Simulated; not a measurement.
# LaPt2Si2, r2SCAN: a self-consistent calculation at fixed positions

Program: an electronic-structure code (development build), plane waves with its own PAW datasets. The cell is a known structure type with other elements put in, then strained and with its atoms displaced. It was generated, and needn't be a real material.

## Input

Lengths are in Å, energies in eV and positions fractional. Keys for the starting density, mixing and convergence are left out.

```yaml
crystal:
  lattice:
    - [-0.01843, 4.158422, -0.063358]
    - [4.513339, -0.01843, -0.01908]
    - [2.269455, 2.143051, -5.009783]
  atoms:
    - { symbol: La, position: [0.018077, 0.001344, 0.00941] }
    - { symbol: Pt, position: [0.744251, 0.245307, 0.483011] }
    - { symbol: Pt, position: [0.246355, 0.73019, 0.511363] }
    - { symbol: Si, position: [0.380408, 0.374899, 0.242457] }
    - { symbol: Si, position: [0.615302, 0.594522, 0.770449] }
kpoints:
  mp_grid: { grid: [5, 5, 4], shift: [0.0, 0.5, 0.0] }
magnetization:
  spin_polarized: false
scf:
  occupations: { method: fermi_dirac }
  lower_state_search: "off"
hamiltonian:
  pseudopotentials: { kind: paw }
  xc: r2scan
basis:
  ecutwfc: 500
```

## Result

- Free energy: -32621.5556 eV per cell, -6524.3111 eV per atom (its zero depends on the PAW datasets)
- Energy extrapolated to zero smearing: -32621.5115 eV per cell
- Valence electrons: 55
- k-points at the start of the run: 51
- Spin: not polarised

Electrons near each atom are the smooth valence density's integral over a sphere (radii in Å: La 1.40, Pt 1.40, Si 1.40). The spheres may overlap, only waves up to 11 Å⁻¹ are summed, and the values aren't ionic charges.

| Atom | Electrons |
|---|---|
| La 1 | 8.20 |
| Pt 2 | 17.17 |
| Pt 3 | 17.15 |
| Si 4 | 3.74 |
| Si 5 | 3.63 |

Long-wave Fourier components of the smooth valence density, as its integral over the cell times exp(-iG·r), in electrons:

| h k l | d, Å | Re | Im |
|---|---|---|---|
| 0 0 1 | 4.967 | -21.8 | -0.98 |
| 0 1 1 | 4.123 | 2.09 | -0.70 |
| 0 1 0 | 4.095 | 1.66 | -0.46 |
| 1 0 1 | 3.876 | 5.43 | -0.81 |
| 1 0 0 | 3.794 | 2.71 | -0.69 |
| 1 -1 0 | 3.071 | -15.9 | 0.42 |
| 1 1 1 | 3.044 | -15.8 | -3.33 |
| 0 1 2 | 2.681 | 6.61 | -0.10 |
| 0 1 -1 | 2.659 | 6.51 | 0.42 |
| 1 -1 1 | 2.631 | 22.0 | -1.07 |
| 1 0 2 | 2.629 | 0.21 | -0.99 |
| 1 1 2 | 2.628 | 21.6 | 1.96 |
| 1 -1 -1 | 2.593 | 21.6 | -1.35 |
| 1 1 0 | 2.564 | 21.3 | 1.65 |

This state isn't known to be the ground state.
